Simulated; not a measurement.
# HgBiBr4, a composed functional: a self-consistent calculation at fixed positions

Program: an electronic-structure code (development build), plane waves with its own PAW datasets. The cell is a crystal's, with a point defect. It was generated, and needn't be a real material.

## Input

Lengths are in Å, energies in eV and positions fractional. Keys for the starting density, mixing and convergence are left out.

```yaml
crystal:
  lattice:
    - [2.219522, 3.46155, -0.043333]
    - [2.486437, -3.643156, -0.10063]
    - [0.388092, -0.105093, -12.341627]
  atoms:
    - { symbol: Hg, position: [0.191235, 0.864514, 0.49849] }
    - { symbol: Bi, position: [0.826591, 0.153952, 0.003871] }
    - { symbol: Br, position: [0.944294, 0.129657, 0.623092] }
    - { symbol: Br, position: [0.115848, 0.905684, 0.140108] }
    - { symbol: Br, position: [0.548931, 0.408833, 0.878126] }
    - { symbol: Br, position: [0.478392, 0.557054, 0.370306] }
kpoints:
  mp_grid: { grid: [5, 5, 2], shift: [0.5, 0.0, 0.0] }
magnetization:
  spin_polarized: false
scf:
  occupations: { method: gaussian, width: 0.0282 }
  lower_state_search: "off"
hamiltonian:
  pseudopotentials: { kind: paw }
  xc: { exchange: r2scan, correlation: pbe }
basis:
  ecutwfc: 500
```

## Result

- Free energy: -37406.4072 eV per cell, -6234.4012 eV per atom (its zero depends on the PAW datasets)
- Energy extrapolated to zero smearing: -37406.4063 eV per cell
- Valence electrons: 63
- k-points at the start of the run: 26
- Spin: not polarised

Electrons near each atom are the smooth valence density's integral over a sphere (radii in Å: Hg 1.40, Bi 1.40, Br 1.40). The spheres may overlap, only waves up to 11 Å⁻¹ are summed, and the values aren't ionic charges.

| Atom | Electrons |
|---|---|
| Hg 1 | 18.45 |
| Bi 2 | 12.81 |
| Br 3 | 6.14 |
| Br 4 | 6.17 |
| Br 5 | 6.23 |
| Br 6 | 6.05 |

Long-wave Fourier components of the smooth valence density, as its integral over the cell times exp(-iG·r), in electrons:

| h k l | d, Å | Re | Im |
|---|---|---|---|
| 0 0 1 | 12.323 | -5.35 | -1.26 |
| 0 0 2 | 6.162 | 28.8 | -0.20 |
| 0 0 3 | 4.108 | -5.47 | 0.37 |
| 0 1 0 | 4.054 | 14.6 | 1.51 |
| 0 1 1 | 3.922 | 2.56 | -18.7 |
| 0 1 -1 | 3.784 | -9.99 | -17.5 |
| 1 0 0 | 3.782 | 8.71 | -5.66 |
| 1 0 1 | 3.659 | -5.60 | 20.6 |
| 1 0 -1 | 3.573 | 2.37 | 19.7 |
| 1 -1 0 | 3.544 | -2.67 | -5.57 |
| 0 1 2 | 3.485 | 13.2 | -9.52 |
| 1 -1 -1 | 3.418 | 2.90 | 12.5 |
| 1 -1 1 | 3.394 | -0.43 | 12.1 |
| 0 1 -2 | 3.297 | 13.8 | 13.4 |

This state isn't known to be the ground state.
